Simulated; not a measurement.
# Br4Se4, a composed functional: a self-consistent calculation at fixed positions

Program: an electronic-structure code (development build), plane waves with its own PAW datasets. The cell is strained, with displaced atoms. It was generated, and needn't be a real material.

## Input

Lengths are in Å, energies in eV and positions fractional. Keys for the starting density, mixing and convergence are left out.

```yaml
crystal:
  lattice:
    - [-14.009412, -0.122684, 0.362729]
    - [-0.097843, -3.225039, 2.591604]
    - [-0.039034, 3.245188, 2.6172]
  atoms:
    - { symbol: Br, position: [0.829573, 0.985856, 0.074817] }
    - { symbol: Br, position: [0.155403, 0.042351, 0.947625] }
    - { symbol: Br, position: [0.668994, 0.391659, 0.475432] }
    - { symbol: Br, position: [0.33244, 0.575797, 0.452172] }
    - { symbol: Se, position: [0.970725, 0.198273, 0.463838] }
    - { symbol: Se, position: [0.051578, 0.397093, 0.153658] }
    - { symbol: Se, position: [0.571781, 0.725508, 0.949929] }
    - { symbol: Se, position: [0.43856, 0.909656, 0.670166] }
kpoints:
  mp_grid: { grid: [1, 3, 3], shift: [0, 0, 0] }
magnetization:
  spin_polarized: false
scf:
  occupations: { method: methfessel_paxton, width: 0.0237 }
hamiltonian:
  pseudopotentials: { kind: paw }
  xc: { exchange: pbe, correlation: pbe, exx: { coeff: 0.441 } }
basis:
  ecutwfc: 420
```

## Result

The hybrid ran on the mesh above. Its free energy and density were then corrected to a 2×5×5 mesh, by adding the change that a PBE run showed between the two meshes.

- Free energy: -33028.8534 eV per cell, -4128.6067 eV per atom (its zero depends on the PAW datasets)
- Valence electrons: 92
- k-points at the start of the run: 5
- Spin: not polarised

Electrons near each atom are the smooth valence density's integral over a sphere (radii in Å: Br 1.40, Se 1.40). The spheres may overlap, only waves up to 11 Å⁻¹ are summed, and the values aren't ionic charges.

| Atom | Electrons |
|---|---|
| Br 1 | 5.98 |
| Br 2 | 6.40 |
| Br 3 | 6.00 |
| Br 4 | 6.24 |
| Se 5 | 15.22 |
| Se 6 | 15.71 |
| Se 7 | 14.77 |
| Se 8 | 15.11 |

Long-wave Fourier components of the smooth valence density, as its integral over the cell times exp(-iG·r), in electrons:

| h k l | d, Å | Re | Im |
|---|---|---|---|
| 1 0 0 | 13.993 | 1.97 | -0.75 |
| 2 0 0 | 6.997 | 33.4 | -5.19 |
| 3 0 0 | 4.664 | 10.6 | -4.69 |
| 0 0 1 | 4.072 | 0.34 | -0.76 |
| 0 1 0 | 4.038 | 3.92 | -1.78 |
| 1 0 1 | 3.941 | -0.60 | -22.5 |
| 1 1 0 | 3.934 | -6.37 | -36.2 |
| 1 0 -1 | 3.879 | -4.41 | 27.8 |
| 1 -1 0 | 3.827 | -5.66 | 35.1 |
| 2 1 0 | 3.579 | 1.77 | 11.0 |
| 2 0 1 | 3.565 | -8.21 | -20.6 |
| 4 0 0 | 3.498 | 2.03 | -4.01 |
| 2 0 -1 | 3.475 | 4.58 | -21.6 |
| 2 -1 0 | 3.421 | 1.82 | 18.2 |

This state isn't known to be the ground state.
